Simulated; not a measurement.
# Ir2LiO6Cu3, a composed functional: a self-consistent calculation at fixed positions

Program: an electronic-structure code (development build), plane waves with its own PAW datasets. The cell is a known structure type with other elements put in, at an estimated volume. It was generated, and needn't be a real material.

## Input

Lengths are in Å, energies in eV and positions fractional. Keys for the starting density, mixing and convergence are left out.

```yaml
crystal:
  lattice:
    - [2.52133365, 4.36386699, 0.0]
    - [2.52133365, -4.36386699, 0.0]
    - [1.71649251, 0.0, -5.96059465]
  atoms:
    - { symbol: Ir, position: [0.3339, 0.6661, 0.0] }
    - { symbol: Ir, position: [0.6661, 0.3339, 0.0] }
    - { symbol: Li, position: [0.0, 0.0, 0.0] }
    - { symbol: O, position: [0.405, 0.405, 0.81] }
    - { symbol: O, position: [0.595, 0.595, 0.19] }
    - { symbol: O, position: [0.727, 0.063, 0.834] }
    - { symbol: O, position: [0.937, 0.273, 0.166] }
    - { symbol: O, position: [0.273, 0.937, 0.166] }
    - { symbol: O, position: [0.063, 0.727, 0.834] }
    - { symbol: Cu, position: [0.832, 0.168, 0.5] }
    - { symbol: Cu, position: [0.168, 0.832, 0.5] }
    - { symbol: Cu, position: [0.5, 0.5, 0.5] }
kpoints:
  mp_grid: { grid: [4, 4, 3], shift: [0.0, 0.0, 0.0] }
magnetization:
  spin_polarized: false
scf:
  occupations: { method: fermi_dirac }
  lower_state_search: "off"
hamiltonian:
  pseudopotentials: { kind: paw }
  xc:
    exchange: { pbe: { weight: 1.0, kappa: 0.516, mu: 0.2372 } }
    correlation: lda
basis:
  ecutwfc: 420
```

## Result

- Free energy: -47696.6859 eV per cell, -3974.7238 eV per atom (its zero depends on the PAW datasets)
- Energy extrapolated to zero smearing: -47696.5551 eV per cell
- Valence electrons: 130
- k-points at the start of the run: 17
- Spin: not polarised

Electrons near each atom are the smooth valence density's integral over a sphere (radii in Å: Ir 1.40, Li 1.40, O 0.95, Cu 1.40). The spheres may overlap, only waves up to 11 Å⁻¹ are summed, and the values aren't ionic charges.

| Atom | Electrons |
|---|---|
| Ir 1 | 16.78 |
| Ir 2 | 16.78 |
| Li 3 | 4.18 |
| O 4 | 5.79 |
| O 5 | 5.79 |
| O 6 | 5.81 |
| O 7 | 5.81 |
| O 8 | 5.81 |
| O 9 | 5.81 |
| Cu 10 | 18.46 |
| Cu 11 | 18.46 |
| Cu 12 | 18.92 |

Long-wave Fourier components of the smooth valence density, as its integral over the cell times exp(-iG·r), in electrons:

| h k l | d, Å | Re | Im |
|---|---|---|---|
| 0 0 1 | 5.961 | -5.73 | 0.00 |
| 1 -1 0 | 4.364 | -11.0 | 0.00 |
| 0 1 0 | 4.237 | -11.1 | 0.00 |
| 1 0 0 | 4.237 | -11.1 | 0.00 |
| 0 1 1 | 3.931 | -8.77 | 0.00 |
| 1 0 1 | 3.931 | -8.77 | 0.00 |
| 1 -1 1 | 3.521 | -9.93 | 0.00 |
| 1 -1 -1 | 3.521 | -9.93 | 0.00 |
| 0 1 -1 | 3.115 | -7.26 | 0.00 |
| 1 0 -1 | 3.115 | -7.26 | 0.00 |
| 0 0 2 | 2.980 | 49.7 | 0.00 |
| 0 1 2 | 2.774 | -6.85 | 0.00 |
| 1 0 2 | 2.774 | -6.85 | 0.00 |
| 1 1 1 | 2.499 | -38.5 | 0.00 |

This state isn't known to be the ground state.
